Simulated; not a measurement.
# CrRb2F6, r2SCAN: a self-consistent calculation at fixed positions

Program: an electronic-structure code (development build), plane waves with its own PAW datasets. The cell is strained, with displaced atoms. It was generated, and needn't be a real material.

## Input

Lengths are in Å, energies in eV and positions fractional. Keys for the starting density, mixing and convergence are left out.

```yaml
crystal:
  lattice:
    - [-0.012037, 4.004052, 4.009286]
    - [4.353129, -0.039892, 4.037141]
    - [4.318266, 3.997044, -0.00503]
  atoms:
    - { symbol: Cr, position: [0.001765, 0.990612, 0.026601] }
    - { symbol: Rb, position: [0.249047, 0.241726, 0.265641] }
    - { symbol: Rb, position: [0.729856, 0.764607, 0.767769] }
    - { symbol: F, position: [0.824426, 0.169948, 0.201064] }
    - { symbol: F, position: [0.220598, 0.780953, 0.18812] }
    - { symbol: F, position: [0.201549, 0.778519, 0.795992] }
    - { symbol: F, position: [0.777187, 0.202386, 0.821888] }
    - { symbol: F, position: [0.181138, 0.220571, 0.781792] }
    - { symbol: F, position: [0.778338, 0.78943, 0.220475] }
kpoints:
  mp_grid: { grid: [4, 4, 4], shift: [0.0, 0.5, 0.0] }
magnetization:
  spin_polarized: false
scf:
  occupations: { method: fermi_dirac }
  lower_state_search: "off"
hamiltonian:
  pseudopotentials: { kind: paw }
  xc: r2scan
basis:
  ecutwfc: 500
```

## Result

- Free energy: -14801.9084 eV per cell, -1644.6565 eV per atom (its zero depends on the PAW datasets)
- Energy extrapolated to zero smearing: -14801.7303 eV per cell
- Valence electrons: 74
- k-points at the start of the run: 32
- Spin: not polarised

Electrons near each atom are the smooth valence density's integral over a sphere (radii in Å: Cr 1.40, Rb 1.40, F 0.96). The spheres may overlap, only waves up to 11 Å⁻¹ are summed, and the values aren't ionic charges.

| Atom | Electrons |
|---|---|
| Cr 1 | 18.97 |
| Rb 2 | 7.47 |
| Rb 3 | 7.48 |
| F 4 | 7.01 |
| F 5 | 6.97 |
| F 6 | 6.77 |
| F 7 | 6.83 |
| F 8 | 6.86 |
| F 9 | 6.83 |

Long-wave Fourier components of the smooth valence density, as the integral over the cell of the density times exp(-iG·r), in electrons:

| h k l | d, Å | Re | Im |
|---|---|---|---|
| 0 1 0 | 4.798 | 22.4 | 1.48 |
| 1 0 0 | 4.754 | 21.5 | -0.09 |
| 0 0 1 | 4.747 | 22.7 | -1.81 |
| 1 1 1 | 4.736 | 22.7 | -0.29 |
| 0 1 1 | 4.341 | 14.2 | -1.65 |
| 1 1 0 | 4.026 | 13.4 | 0.70 |
| 1 0 1 | 4.020 | 13.7 | -0.60 |
| 1 -1 0 | 2.966 | 10.1 | 4.22 |
| 1 2 1 | 2.960 | 9.92 | -3.10 |
| 1 0 -1 | 2.944 | 9.59 | 2.68 |
| 1 1 2 | 2.933 | 10.4 | -3.86 |
| 0 1 -1 | 2.856 | 8.84 | 3.82 |
| 2 1 1 | 2.833 | 9.49 | -3.16 |
| 0 2 1 | 2.594 | 2.50 | -3.18 |

This state isn't known to be the ground state. Spin polarisation was switched off, and a magnetic state may lie much lower.
